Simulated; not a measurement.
# Si4Cu4Tb3, a composed functional: a self-consistent calculation at fixed positions

Program: an electronic-structure code (development build), plane waves with its own PAW datasets. The cell matches entry 1532699 of the Crystallography Open Database, at 0.993 times its volume per atom.

## Input

Lengths are in Å, energies in eV and positions fractional. Keys for the starting density, mixing and convergence are left out.

```yaml
crystal:
  lattice:
    - [-6.82502338, 3.25485764, 2.0559884]
    - [6.82502338, -3.25485764, 2.0559884]
    - [6.82502338, 3.25485764, -2.0559884]
  atoms:
    - { symbol: Si, position: [0.5, 0.215, 0.715] }
    - { symbol: Si, position: [0.5, 0.785, 0.285] }
    - { symbol: Cu, position: [0.184, 0.331, 0.515] }
    - { symbol: Cu, position: [0.816, 0.669, 0.485] }
    - { symbol: Cu, position: [0.816, 0.331, 0.147] }
    - { symbol: Cu, position: [0.184, 0.669, 0.853] }
    - { symbol: Si, position: [0.662, 0.5, 0.162] }
    - { symbol: Si, position: [0.338, 0.5, 0.838] }
    - { symbol: Tb, position: [0.0, 0.123, 0.123] }
    - { symbol: Tb, position: [0.0, 0.877, 0.877] }
    - { symbol: Tb, position: [0.5, 0.0, 0.5] }
kpoints:
  mp_grid: { grid: [5, 5, 3], shift: [0.5, 0.5, 0.0] }
magnetization:
  spin_polarized: false
scf:
  occupations: { method: fermi_dirac }
  lower_state_search: "off"
hamiltonian:
  pseudopotentials: { kind: paw }
  xc:
    exchange: { pbe: { weight: 1.0, kappa: 1.225, mu: 0.1382 } }
    correlation: pbesol
basis:
  ecutwfc: 420
```

## Result

- Free energy: -58456.8194 eV per cell, -5314.2563 eV per atom (its zero depends on the PAW datasets)
- Energy extrapolated to zero smearing: -58455.5991 eV per cell
- Valence electrons: 149
- k-points at the start of the run: 38
- Spin: not polarised

Electrons near each atom are the smooth valence density's integral over a sphere (radii in Å: Si 1.40, Cu 1.40, Tb 1.40). The spheres may overlap, only waves up to 11 Å⁻¹ are summed, and the values aren't ionic charges.

| Atom | Electrons |
|---|---|
| Si 1 | 3.49 |
| Si 2 | 3.49 |
| Cu 3 | 18.77 |
| Cu 4 | 18.77 |
| Cu 5 | 18.77 |
| Cu 6 | 18.77 |
| Si 7 | 3.80 |
| Si 8 | 3.80 |
| Tb 9 | 17.06 |
| Tb 10 | 17.06 |
| Tb 11 | 16.87 |

Long-wave Fourier components of the smooth valence density, as its integral over the cell times exp(-iG·r), in electrons:

| h k l | d, Å | Re | Im |
|---|---|---|---|
| 1 -1 -1 | 6.825 | -19.2 | 0.00 |
| 0 0 1 | 5.876 | -4.87 | 0.00 |
| 1 -1 0 | 5.876 | -4.87 | 0.00 |
| 0 1 0 | 3.937 | -0.71 | 0.00 |
| 1 0 -1 | 3.937 | -0.71 | 0.00 |
| 1 -1 -2 | 3.729 | -2.14 | 0.00 |
| 2 -2 -1 | 3.729 | -2.14 | 0.00 |
| 0 1 -1 | 3.477 | 33.0 | 0.00 |
| 1 0 0 | 3.477 | 33.0 | 0.00 |
| 2 -2 -2 | 3.413 | -35.4 | 0.00 |
| 1 -1 1 | 3.255 | -2.12 | 0.00 |
| 0 1 1 | 3.098 | -23.0 | 0.00 |
| 1 0 -2 | 3.098 | -23.0 | 0.00 |
| 1 -2 0 | 3.098 | -23.0 | 0.00 |

This state isn't known to be the ground state.
